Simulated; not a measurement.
# Pt4CdAl2, HSE06: a self-consistent calculation at fixed positions

Program: an electronic-structure code (development build), plane waves with its own PAW datasets. The cell is a known structure type with other elements put in, at an estimated volume. It was generated, and needn't be a real material.

## Input

Lengths are in Å, energies in eV and positions fractional. Keys for the starting density, mixing and convergence are left out.

```yaml
crystal:
  lattice:
    - [0.0, 5.253603, 0.0]
    - [5.253603, 0.0, 0.0]
    - [2.626802, 2.626802, -4.872141]
  atoms:
    - { symbol: Pt, position: [0.37, 0.38, 0.74] }
    - { symbol: Pt, position: [0.62, 0.11, 0.26] }
    - { symbol: Pt, position: [0.89, 0.88, 0.74] }
    - { symbol: Pt, position: [0.12, 0.63, 0.26] }
    - { symbol: Cd, position: [0.5, 0.5, 0.0] }
    - { symbol: Al, position: [0.75, 0.25, 0.5] }
    - { symbol: Al, position: [0.0, 0.0, 0.0] }
kpoints:
  mp_grid: { grid: [2, 2, 2], shift: [0, 0, 0] }
magnetization:
  spin_polarized: false
scf:
  occupations: { method: gaussian, width: 0.2445 }
hamiltonian:
  pseudopotentials: { kind: paw }
  xc: hse06
basis:
  ecutwfc: 420
```

## Result

The hybrid ran on the mesh above. Its free energy and density were then corrected to a 4×4×4 mesh, by adding the change that a PBE run showed between the two meshes.

- Free energy: -59429.4506 eV per cell, -8489.9215 eV per atom (its zero depends on the PAW datasets)
- Valence electrons: 98
- k-points at the start of the run: 4
- Spin: not polarised

Electrons near each atom are the smooth valence density's integral over a sphere (radii in Å: Pt 1.40, Cd 1.40, Al 1.40). The spheres may overlap, only waves up to 11 Å⁻¹ are summed, and the values aren't ionic charges.

| Atom | Electrons |
|---|---|
| Pt 1 | 17.34 |
| Pt 2 | 17.34 |
| Pt 3 | 17.34 |
| Pt 4 | 17.34 |
| Cd 5 | 19.89 |
| Al 6 | 3.41 |
| Al 7 | 3.47 |

Long-wave Fourier components of the smooth valence density, as its integral over the cell times exp(-iG·r), in electrons:

| h k l | d, Å | Re | Im |
|---|---|---|---|
| 0 0 1 | 4.872 | 13.3 | 0.00 |
| 0 1 0 | 4.624 | -13.8 | -0.32 |
| 0 1 1 | 4.624 | -13.8 | 0.32 |
| 1 0 0 | 4.624 | -13.8 | 0.32 |
| 1 0 1 | 4.624 | -13.8 | -0.32 |
| 1 1 1 | 3.715 | 15.2 | 0.00 |
| 1 -1 0 | 3.715 | 15.2 | 0.00 |
| 1 1 0 | 2.954 | 14.3 | 42.9 |
| 1 1 2 | 2.954 | 14.3 | -42.9 |
| 1 -1 1 | 2.954 | 14.3 | 42.9 |
| 1 -1 -1 | 2.954 | 14.3 | -42.9 |
| 0 1 2 | 2.763 | -13.4 | -0.97 |
| 0 1 -1 | 2.763 | -13.4 | 0.97 |
| 1 0 2 | 2.763 | -13.4 | 0.97 |

This state isn't known to be the ground state.
